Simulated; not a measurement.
# Ba2Au4Se4, PBE: a self-consistent calculation at fixed positions

Program: an electronic-structure code (development build), plane waves with its own PAW datasets. The cell is a known structure type with other elements put in, at an estimated volume. It was generated, and needn't be a real material.

## Input

Lengths are in Å, energies in eV and positions fractional. Keys for the starting density, mixing and convergence are left out.

```yaml
crystal:
  lattice:
    - [0.0, 6.476951, 0.0]
    - [6.476951, 0.0, 0.0]
    - [3.238476, 3.238476, -6.480884]
  atoms:
    - { symbol: Ba, position: [0.375, 0.625, 0.75] }
    - { symbol: Ba, position: [0.625, 0.375, 0.25] }
    - { symbol: Au, position: [0.0, 0.5, 0.5] }
    - { symbol: Au, position: [0.5, 0.0, 0.0] }
    - { symbol: Au, position: [0.0, 0.0, 0.5] }
    - { symbol: Au, position: [0.0, 0.0, 0.0] }
    - { symbol: Se, position: [0.1303, 0.3803, 0.2394] }
    - { symbol: Se, position: [0.3803, 0.1303, 0.7394] }
    - { symbol: Se, position: [0.8697, 0.6197, 0.7606] }
    - { symbol: Se, position: [0.6197, 0.8697, 0.2606] }
kpoints:
  mp_grid: { grid: [3, 3, 3], shift: [0.0, 0.0, 0.0] }
magnetization:
  spin_polarized: false
scf:
  occupations: { method: fermi_dirac }
  lower_state_search: "off"
hamiltonian:
  pseudopotentials: { kind: paw }
  xc: pbe
basis:
  ecutwfc: 420
```

## Result

- Free energy: -86380.8164 eV per cell, -8638.0816 eV per atom (its zero depends on the PAW datasets)
- Energy extrapolated to zero smearing: -86380.8163 eV per cell
- Valence electrons: 160
- k-points at the start of the run: 6
- Spin: not polarised

Electrons near each atom are the smooth valence density's integral over a sphere (radii in Å: Ba 1.40, Au 1.40, Se 1.40). The spheres may overlap, only waves up to 11 Å⁻¹ are summed, and the values aren't ionic charges.

| Atom | Electrons |
|---|---|
| Ba 1 | 7.40 |
| Ba 2 | 7.40 |
| Au 3 | 17.99 |
| Au 4 | 17.99 |
| Au 5 | 17.99 |
| Au 6 | 17.99 |
| Se 7 | 15.35 |
| Se 8 | 15.35 |
| Se 9 | 15.35 |
| Se 10 | 15.35 |

Long-wave Fourier components of the smooth valence density, as its integral over the cell times exp(-iG·r), in electrons:

| h k l | d, Å | Re | Im |
|---|---|---|---|
| 0 1 0 | 5.794 | 21.7 | 0.00 |
| 1 0 0 | 5.794 | 21.7 | 0.00 |
| 0 1 1 | 5.794 | 21.7 | 0.00 |
| 1 0 1 | 5.794 | -21.7 | 0.00 |
| 1 1 0 | 3.740 | -39.5 | 0.00 |
| 1 -1 1 | 3.740 | 39.5 | 0.00 |
| 1 -1 -1 | 3.740 | -39.5 | 0.00 |
| 1 1 2 | 3.740 | 39.5 | 0.00 |
| 0 1 -1 | 3.594 | 29.7 | 0.00 |
| 1 0 -1 | 3.594 | -29.7 | 0.00 |
| 0 1 2 | 3.594 | 29.7 | 0.00 |
| 1 0 2 | 3.594 | 29.7 | 0.00 |
| 0 0 2 | 3.240 | -3.42 | 0.00 |
| 0 2 1 | 3.239 | 53.4 | 0.00 |

This state isn't known to be the ground state.
